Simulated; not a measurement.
# Fe2Ti2O6, r2SCAN: a self-consistent calculation at fixed positions

Program: an electronic-structure code (development build), plane waves with its own PAW datasets. The cell is a slab in vacuum. It was generated, and needn't be a real material.

## Input

Lengths are in Å, energies in eV and positions fractional. Keys for the starting density, mixing and convergence are left out.

```yaml
crystal:
  lattice:
    - [5.265804, 0.0, 0.0]
    - [2.627502, -4.918698, 0.0]
    - [0.0, 0.0, 20.99401243]
  atoms:
    - { symbol: Fe, position: [0.369964, 0.829078, 0.57386357] }
    - { symbol: Fe, position: [0.365508, 0.864968, 0.43009687] }
    - { symbol: Ti, position: [0.623895, 0.261324, 0.52242909] }
    - { symbol: Ti, position: [0.025537, 0.483691, 0.46701923] }
    - { symbol: O, position: [0.036707, 0.743336, 0.40487734] }
    - { symbol: O, position: [0.177775, 0.564872, 0.54165036] }
    - { symbol: O, position: [0.625649, 0.606055, 0.48121992] }
    - { symbol: O, position: [0.646872, 0.972644, 0.59512266] }
    - { symbol: O, position: [0.447429, 0.14475, 0.44790461] }
    - { symbol: O, position: [0.033462, 0.119665, 0.5072941] }
kpoints:
  mp_grid: { grid: [4, 4, 1], shift: [0.0, 0.0, 0.0] }
magnetization:
  spin_polarized: false
scf:
  occupations: { method: fermi_dirac }
  lower_state_search: "off"
hamiltonian:
  pseudopotentials: { kind: paw }
  xc: r2scan
efield:
  axis: 3
  dipole_correction: true
basis:
  ecutwfc: 500
```

## Result

- Free energy: -17388.6710 eV per cell, -1738.8671 eV per atom (its zero depends on the PAW datasets)
- Energy extrapolated to zero smearing: -17388.5709 eV per cell
- Valence electrons: 92
- k-points at the start of the run: 10
- Spin: not polarised

Electrons near each atom are the smooth valence density's integral over a sphere (radii in Å: Fe 1.40, Ti 1.40, O 0.95). The spheres may overlap, only waves up to 11 Å⁻¹ are summed, and the values aren't ionic charges.

| Atom | Electrons |
|---|---|
| Fe 1 | 15.05 |
| Fe 2 | 15.87 |
| Ti 3 | 10.95 |
| Ti 4 | 11.42 |
| O 5 | 5.53 |
| O 6 | 5.62 |
| O 7 | 5.79 |
| O 8 | 5.49 |
| O 9 | 5.67 |
| O 10 | 5.66 |

Long-wave Fourier components of the smooth valence density, as its integral over the cell times exp(-iG·r), in electrons:

| h k l | d, Å | Re | Im |
|---|---|---|---|
| 0 0 1 | 20.994 | -85.0 | -1.22 |
| 0 0 2 | 10.497 | 65.9 | 2.39 |
| 0 0 3 | 6.998 | -40.3 | -3.45 |
| 0 0 4 | 5.248 | 14.8 | 4.28 |
| 0 1 0 | 4.919 | 8.80 | 16.0 |
| 0 1 1 | 4.789 | -5.23 | -10.4 |
| 0 1 -1 | 4.789 | -7.91 | -15.2 |
| 1 0 0 | 4.645 | -14.8 | -15.8 |
| 1 1 0 | 4.640 | -0.58 | -11.3 |
| 1 0 1 | 4.535 | 10.2 | 9.10 |
| 1 0 -1 | 4.535 | 16.3 | 19.0 |
| 1 1 1 | 4.531 | -0.32 | 13.3 |
| 1 1 -1 | 4.531 | 0.83 | 8.29 |
| 0 1 2 | 4.454 | -1.49 | 0.59 |

This state isn't known to be the ground state.
